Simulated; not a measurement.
# Pb4P4, PBE with spin-orbit coupling: a self-consistent calculation at fixed positions

Program: an electronic-structure code (development build), plane waves with its own PAW datasets. The cell is a known structure type with other elements put in, at an estimated volume, with no exact symmetry. It was generated, and needn't be a real material.

## Input

Lengths are in Å, energies in eV and positions fractional. Keys for the starting density, mixing and convergence are left out.

```yaml
crystal:
  lattice:
    - [2.11207255, 3.67035918, -0.00704423]
    - [-2.1029732, 3.66510599, -0.00617743]
    - [-0.002934, -0.02582044, 14.33572216]
  atoms:
    - { symbol: Pb, position: [0.299961, 0.297036, 0.074067] }
    - { symbol: Pb, position: [0.734559, 0.685028, 0.619091] }
    - { symbol: Pb, position: [0.370187, 0.281525, 0.395561] }
    - { symbol: Pb, position: [0.65233, 0.764042, 0.88106] }
    - { symbol: P, position: [0.14262, 0.906025, 0.979753] }
    - { symbol: P, position: [0.067031, 0.918283, 0.457153] }
    - { symbol: P, position: [0.589547, 0.635575, 0.257576] }
    - { symbol: P, position: [0.252012, 0.38258, 0.739073] }
kpoints:
  mp_grid: { grid: [5, 5, 2], shift: [0.5, 0.0, 0.0] }
magnetization:
  noncollinear: true
  spin_orbit: true
scf:
  occupations: { method: gaussian, width: 0.1923 }
hamiltonian:
  pseudopotentials: { kind: paw_fr }
  xc: pbe
basis:
  ecutwfc: 420
```

## Result

- Free energy: -50797.8149 eV per cell, -6349.7269 eV per atom (its zero depends on the PAW datasets)
- Energy extrapolated to zero smearing: -50797.7572 eV per cell
- Valence electrons: 76
- k-points at the start of the run: 26
- Spin: spinor wavefunctions, with every site's spin moment under 0.01 μB

Electrons near each atom are the smooth valence density's integral over a sphere (radii in Å: Pb 1.40, P 1.39). The spheres may overlap, only waves up to 11 Å⁻¹ are summed, and the values aren't ionic charges.

| Atom | Electrons |
|---|---|
| Pb 1 | 12.05 |
| Pb 2 | 11.96 |
| Pb 3 | 12.11 |
| Pb 4 | 12.09 |
| P 5 | 4.67 |
| P 6 | 4.42 |
| P 7 | 3.93 |
| P 8 | 4.20 |

Long-wave Fourier components of the smooth valence density, as its integral over the cell times exp(-iG·r), in electrons:

| h k l | d, Å | Re | Im |
|---|---|---|---|
| 0 0 1 | 14.336 | 0.95 | 3.40 |
| 0 0 2 | 7.168 | 11.5 | 5.01 |
| 0 0 3 | 4.779 | 7.88 | -4.75 |
| 1 1 0 | 3.668 | -24.3 | 2.47 |
| 1 0 0 | 3.659 | -13.1 | -3.11 |
| 0 1 0 | 3.651 | -6.22 | 2.65 |
| 0 0 4 | 3.584 | -19.5 | -0.53 |
| 1 1 -1 | 3.556 | -10.7 | 4.10 |
| 1 1 1 | 3.550 | 6.27 | -8.55 |
| 1 0 -1 | 3.547 | 13.4 | -6.81 |
| 1 0 1 | 3.543 | -15.9 | -1.91 |
| 0 1 -1 | 3.539 | 19.1 | 0.21 |
| 0 1 1 | 3.537 | -14.4 | -0.14 |
| 1 1 -2 | 3.270 | 0.65 | 1.20 |

This state isn't known to be the ground state.
